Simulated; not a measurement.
# Cl4Rb2I2Pd, PBE: a self-consistent calculation at fixed positions

Program: an electronic-structure code (development build), plane waves with its own PAW datasets. The cell is a known structure type with other elements put in, then strained and with its atoms displaced. It was generated, and needn't be a real material.

## Input

Lengths are in Å, energies in eV and positions fractional. Keys for the starting density, mixing and convergence are left out.

```yaml
crystal:
  lattice:
    - [-4.162419, 4.116753, 4.465889]
    - [4.155546, -4.12197, 4.464345]
    - [4.154132, 4.113683, -4.470751]
  atoms:
    - { symbol: Cl, position: [0.21347, 0.208258, 0.411775] }
    - { symbol: Cl, position: [0.212109, 0.809801, 0.999399] }
    - { symbol: Cl, position: [0.790216, 0.800503, 0.591725] }
    - { symbol: Cl, position: [0.796649, 0.202057, 0.005602] }
    - { symbol: Rb, position: [0.240905, 0.739744, 0.496511] }
    - { symbol: Rb, position: [0.74517, 0.243734, 0.499535] }
    - { symbol: I, position: [0.358293, 0.344841, 0.001011] }
    - { symbol: I, position: [0.64851, 0.64927, 0.001081] }
    - { symbol: Pd, position: [0.001285, 0.004378, 0.007532] }
kpoints:
  mp_grid: { grid: [3, 3, 3], shift: [0.5, 0.5, 0.5] }
magnetization:
  spin_polarized: false
scf:
  occupations: { method: fermi_dirac }
  lower_state_search: "off"
hamiltonian:
  pseudopotentials: { kind: paw }
  xc: pbe
basis:
  ecutwfc: 420
```

## Result

- Free energy: -32860.6815 eV per cell, -3651.1868 eV per atom (its zero depends on the PAW datasets)
- Energy extrapolated to zero smearing: -32860.6803 eV per cell
- Valence electrons: 98
- k-points at the start of the run: 14
- Spin: not polarised

Electrons near each atom are the smooth valence density's integral over a sphere (radii in Å: Cl 1.28, Rb 1.40, I 1.40, Pd 1.40). The spheres may overlap, only waves up to 11 Å⁻¹ are summed, and the values aren't ionic charges.

| Atom | Electrons |
|---|---|
| Cl 1 | 6.19 |
| Cl 2 | 6.19 |
| Cl 3 | 6.17 |
| Cl 4 | 6.19 |
| Rb 5 | 7.42 |
| Rb 6 | 7.42 |
| I 7 | 15.06 |
| I 8 | 15.06 |
| Pd 9 | 17.23 |

Long-wave Fourier components of the smooth valence density, as its integral over the cell times exp(-iG·r), in electrons:

| h k l | d, Å | Re | Im |
|---|---|---|---|
| 1 0 -1 | 6.088 | 4.62 | 0.84 |
| 0 1 0 | 6.079 | 6.22 | -0.99 |
| 0 1 -1 | 6.056 | 6.49 | -0.26 |
| 1 0 0 | 6.048 | 4.13 | 0.15 |
| 1 -1 0 | 5.854 | 32.9 | -0.64 |
| 0 0 1 | 5.842 | 32.7 | -1.19 |
| 1 1 -1 | 4.465 | 15.3 | -1.66 |
| 1 -1 -1 | 4.155 | 34.1 | -0.57 |
| 1 -1 1 | 4.115 | 33.7 | -1.49 |
| 1 1 -2 | 3.551 | 17.6 | 1.25 |
| 2 0 -1 | 3.551 | 18.2 | 1.57 |
| 0 2 -1 | 3.550 | 17.1 | 0.49 |
| 1 1 0 | 3.544 | 17.2 | 0.26 |
| 2 -1 -1 | 3.429 | -5.00 | 1.60 |

This state isn't known to be the ground state.
